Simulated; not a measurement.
# BaCoGeH, HSE06: a self-consistent calculation at fixed positions

Program: an electronic-structure code (development build), plane waves with its own PAW datasets. The cell is a known structure type with other elements put in, at an estimated volume. It was generated, and needn't be a real material.

## Input

Lengths are in Å, energies in eV and positions fractional. Keys for the starting density, mixing and convergence are left out.

```yaml
crystal:
  lattice:
    - [2.156994, 3.736021, 0.0]
    - [-2.156994, 3.736021, 0.0]
    - [0.0, 0.0, 5.179021]
  atoms:
    - { symbol: Ba, position: [0.0, 0.0, 0.0] }
    - { symbol: Co, position: [0.66667, 0.66666, 0.5395], spin: 3.0 }
    - { symbol: Ge, position: [0.33333, 0.33334, 0.4551] }
    - { symbol: H, position: [0.66667, 0.66666, 0.8703] }
kpoints:
  mp_grid: { grid: [5, 5, 4], shift: [0, 0, 0] }
magnetization:
  spin_polarized: true
scf:
  occupations: { method: fermi_dirac }
hamiltonian:
  pseudopotentials: { kind: paw }
  xc: hse06
basis:
  ecutwfc: 420
```

## Result

- Free energy: -15391.2636 eV per cell, -3847.8159 eV per atom (its zero depends on the PAW datasets)
- Energy extrapolated to zero smearing: -15391.2464 eV per cell
- Valence electrons: 42
- k-points at the start of the run: 17
- Spin: collinear
- Total spin moment of the cell: about 1.0 μB

Electrons near each atom are the smooth valence density's integral over a sphere (radii in Å: Ba 1.40, Co 1.39, Ge 1.40, H 0.66). The spheres may overlap, only waves up to 11 Å⁻¹ are summed, and the values aren't ionic charges. The spin moments are the program's own, from other spheres that don't overlap.

| Atom | Electrons | Spin moment, μB |
|---|---|---|
| Ba 1 | 7.39 | -0.03 |
| Co 2 | 16.44 | 1.51 |
| Ge 3 | 12.88 | -0.27 |
| H 4 | 0.68 | -0.03 |

Long-wave Fourier components of the smooth valence density, as its integral over the cell times exp(-iG·r), in electrons:

| h k l | d, Å | Re | Im |
|---|---|---|---|
| 0 0 1 | 5.179 | -19.2 | 1.02 |
| 1 1 0 | 3.736 | -7.92 | -3.41 |
| 0 1 0 | 3.736 | -7.96 | 3.36 |
| 1 0 0 | 3.736 | -7.92 | 3.41 |
| 0 1 1 | 3.030 | 8.47 | -2.51 |
| 0 1 -1 | 3.030 | 19.6 | -1.53 |
| 1 0 1 | 3.030 | 8.44 | -2.53 |
| 1 0 -1 | 3.030 | 19.5 | -1.58 |
| 1 1 1 | 3.030 | 19.5 | 1.58 |
| 1 1 -1 | 3.030 | 8.44 | 2.53 |
| 0 0 2 | 2.590 | 20.0 | -0.06 |
| 1 2 0 | 2.157 | 19.8 | -0.01 |
| 2 1 0 | 2.157 | 19.7 | 0.00 |
| 1 -1 0 | 2.157 | 19.8 | 0.01 |

This state isn't known to be the ground state.
